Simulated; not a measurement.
# MoO6RuSr2, HSE06: a self-consistent calculation at fixed positions

Program: an electronic-structure code (development build), plane waves with its own PAW datasets. The cell is a known structure type with other elements put in, then strained and with its atoms displaced. It was generated, and needn't be a real material.

## Input

Lengths are in Å, energies in eV and positions fractional. Keys for the starting density, mixing and convergence are left out.

```yaml
crystal:
  lattice:
    - [-0.076685, 4.127323, 4.059601]
    - [3.921599, 0.051007, 3.93191]
    - [4.093442, 4.171474, -0.120836]
  atoms:
    - { symbol: Mo, position: [0.981811, 0.010739, 0.978071] }
    - { symbol: O, position: [0.757293, 0.270021, 0.228849] }
    - { symbol: O, position: [0.231437, 0.76051, 0.249955] }
    - { symbol: O, position: [0.240091, 0.766299, 0.725111] }
    - { symbol: O, position: [0.750976, 0.24917, 0.760215] }
    - { symbol: O, position: [0.265608, 0.253853, 0.736795] }
    - { symbol: O, position: [0.74809, 0.727625, 0.260423] }
    - { symbol: Ru, position: [0.515548, 0.472325, 0.487038] }
    - { symbol: Sr, position: [0.305144, 0.237372, 0.238189] }
    - { symbol: Sr, position: [0.755393, 0.736578, 0.719454] }
kpoints:
  mp_grid: { grid: [2, 2, 2], shift: [0, 0, 0] }
magnetization:
  spin_polarized: false
scf:
  occupations: { method: methfessel_paxton, width: 0.0124 }
hamiltonian:
  pseudopotentials: { kind: paw }
  xc: hse06
basis:
  ecutwfc: 420
```

## Result

The hybrid ran on the mesh above. Its free energy and density were then corrected to a 4×4×4 mesh, by adding the change that a PBE run showed between the two meshes.

- Free energy: -21339.5750 eV per cell, -2133.9575 eV per atom (its zero depends on the PAW datasets)
- Valence electrons: 86
- k-points at the start of the run: 8
- Spin: not polarised

Electrons near each atom are the smooth valence density's integral over a sphere (radii in Å: Mo 1.40, O 0.95, Ru 1.40, Sr 1.40). The spheres may overlap, only waves up to 11 Å⁻¹ are summed, and the values aren't ionic charges.

| Atom | Electrons |
|---|---|
| Mo 1 | 12.91 |
| O 2 | 5.76 |
| O 3 | 5.65 |
| O 4 | 5.68 |
| O 5 | 5.78 |
| O 6 | 5.72 |
| O 7 | 5.72 |
| Ru 8 | 15.68 |
| Sr 9 | 7.98 |
| Sr 10 | 7.97 |

Long-wave Fourier components of the smooth valence density, as its integral over the cell times exp(-iG·r), in electrons:

| h k l | d, Å | Re | Im |
|---|---|---|---|
| 0 0 1 | 4.835 | -3.68 | 0.18 |
| 1 0 0 | 4.767 | -3.68 | 2.78 |
| 1 1 1 | 4.645 | -0.16 | -0.13 |
| 0 1 0 | 4.568 | -2.69 | -2.78 |
| 1 0 1 | 4.123 | 19.4 | 3.93 |
| 1 1 0 | 4.050 | 19.5 | 1.69 |
| 0 1 1 | 4.039 | 19.2 | 0.70 |
| 1 0 -1 | 2.952 | 16.3 | -2.29 |
| 1 1 2 | 2.920 | 15.7 | 4.90 |
| 2 1 1 | 2.893 | 15.3 | 1.50 |
| 0 1 -1 | 2.885 | 15.9 | -3.78 |
| 1 -1 0 | 2.852 | 15.3 | -6.20 |
| 1 2 1 | 2.776 | 14.8 | 4.21 |
| 1 0 2 | 2.506 | -2.60 | 1.91 |

This state isn't known to be the ground state.
